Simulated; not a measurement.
# W2P, r2SCAN: a self-consistent calculation at fixed positions

Program: an electronic-structure code (development build), plane waves with its own PAW datasets. The cell is a known structure type with other elements put in, at an estimated volume. It was generated, and needn't be a real material.

## Input

Lengths are in Å, energies in eV and positions fractional. Keys for the starting density, mixing and convergence are left out.

```yaml
crystal:
  lattice:
    - [0.0, 2.81945872, 2.81945872]
    - [2.81945872, 0.0, 2.81945872]
    - [2.81945872, 2.81945872, 0.0]
  atoms:
    - { symbol: W, position: [0.25, 0.25, 0.25] }
    - { symbol: W, position: [0.75, 0.75, 0.75] }
    - { symbol: P, position: [0.0, 0.0, 0.0] }
kpoints:
  mp_grid: { grid: [6, 6, 6], shift: [0.0, 0.0, 0.0] }
magnetization:
  spin_polarized: false
scf:
  occupations: { method: fermi_dirac, width: 0.0478 }
  lower_state_search: "off"
hamiltonian:
  pseudopotentials: { kind: paw }
  xc: r2scan
basis:
  ecutwfc: 500
```

## Result

- Free energy: -21552.2374 eV per cell, -7184.0791 eV per atom (its zero depends on the PAW datasets)
- Energy extrapolated to zero smearing: -21552.2258 eV per cell
- Valence electrons: 33
- k-points at the start of the run: 16
- Spin: not polarised

Electrons near each atom are the smooth valence density's integral over a sphere (radii in Å: W 1.40, P 1.39). The spheres may overlap, only waves up to 11 Å⁻¹ are summed, and the values aren't ionic charges.

| Atom | Electrons |
|---|---|
| W 1 | 12.88 |
| W 2 | 12.88 |
| P 3 | 5.84 |

Long-wave Fourier components of the smooth valence density, as its integral over the cell times exp(-iG·r), in electrons:

| h k l | d, Å | Re | Im |
|---|---|---|---|
| 0 1 0 | 3.256 | 2.14 | 0.00 |
| 1 0 0 | 3.256 | 2.14 | 0.00 |
| 0 0 1 | 3.256 | 2.14 | 0.00 |
| 1 1 1 | 3.256 | 2.14 | 0.00 |
| 0 1 1 | 2.820 | -12.2 | 0.00 |
| 1 0 1 | 2.820 | -12.2 | 0.00 |
| 1 1 0 | 2.820 | -12.2 | 0.00 |
| 1 -1 0 | 1.994 | 8.06 | 0.00 |
| 0 1 -1 | 1.994 | 8.06 | 0.00 |
| 1 0 -1 | 1.994 | 8.06 | 0.00 |
| 1 1 2 | 1.994 | 8.06 | 0.00 |
| 1 2 1 | 1.994 | 8.06 | 0.00 |
| 2 1 1 | 1.994 | 8.06 | 0.00 |
| 1 -1 1 | 1.700 | -0.19 | 0.00 |

This state isn't known to be the ground state.
